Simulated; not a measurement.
# AlAs, r2SCAN: a self-consistent calculation at fixed positions

Program: an electronic-structure code (development build), plane waves with its own PAW datasets. The cell matches entry 9008830 of the Crystallography Open Database, at 1.048 times its volume per atom.

## Input

Lengths are in Å, energies in eV and positions fractional. Keys for the starting density, mixing and convergence are left out.

```yaml
crystal:
  lattice:
    - [0.0, 2.85448774, 2.85448774]
    - [2.85448774, 0.0, 2.85448774]
    - [2.85448774, 2.85448774, 0.0]
  atoms:
    - { symbol: Al, position: [0.0, 0.0, 0.0] }
    - { symbol: As, position: [0.25, 0.25, 0.25] }
kpoints:
  mp_grid: { grid: [6, 6, 6], shift: [0.0, 0.0, 0.0] }
magnetization:
  spin_polarized: false
scf:
  occupations: { method: gaussian, width: 0.1372 }
  lower_state_search: "off"
hamiltonian:
  pseudopotentials: { kind: paw }
  xc: r2scan
basis:
  ecutwfc: 500
```

## Result

- Free energy: -5406.2323 eV per cell, -2703.1162 eV per atom (its zero depends on the PAW datasets)
- Energy extrapolated to zero smearing: -5406.2323 eV per cell
- Valence electrons: 18
- k-points at the start of the run: 16
- Spin: not polarised

Electrons near each atom are the smooth valence density's integral over a sphere (radii in Å: Al 1.40, As 1.40). The spheres may overlap, only waves up to 11 Å⁻¹ are summed, and the values aren't ionic charges.

| Atom | Electrons |
|---|---|
| Al 1 | 2.14 |
| As 2 | 14.34 |

Long-wave Fourier components of the smooth valence density, as its integral over the cell times exp(-iG·r), in electrons:

| h k l | d, Å | Re | Im |
|---|---|---|---|
| 0 0 1 | 3.296 | 0.66 | -10.8 |
| 0 1 0 | 3.296 | 0.66 | -10.8 |
| 1 0 0 | 3.296 | 0.66 | -10.8 |
| 1 1 1 | 3.296 | 0.66 | 10.8 |
| 0 1 1 | 2.854 | -9.41 | 0.00 |
| 1 0 1 | 2.854 | -9.41 | 0.00 |
| 1 1 0 | 2.854 | -9.41 | 0.00 |
| 0 1 -1 | 2.018 | 7.07 | 0.00 |
| 1 0 -1 | 2.018 | 7.07 | 0.00 |
| 1 1 2 | 2.018 | 7.07 | 0.00 |
| 1 2 1 | 2.018 | 7.07 | 0.00 |
| 1 -1 0 | 2.018 | 7.07 | 0.00 |
| 2 1 1 | 2.018 | 7.07 | 0.00 |
| 0 1 2 | 1.721 | -0.20 | 5.95 |

This state isn't known to be the ground state.
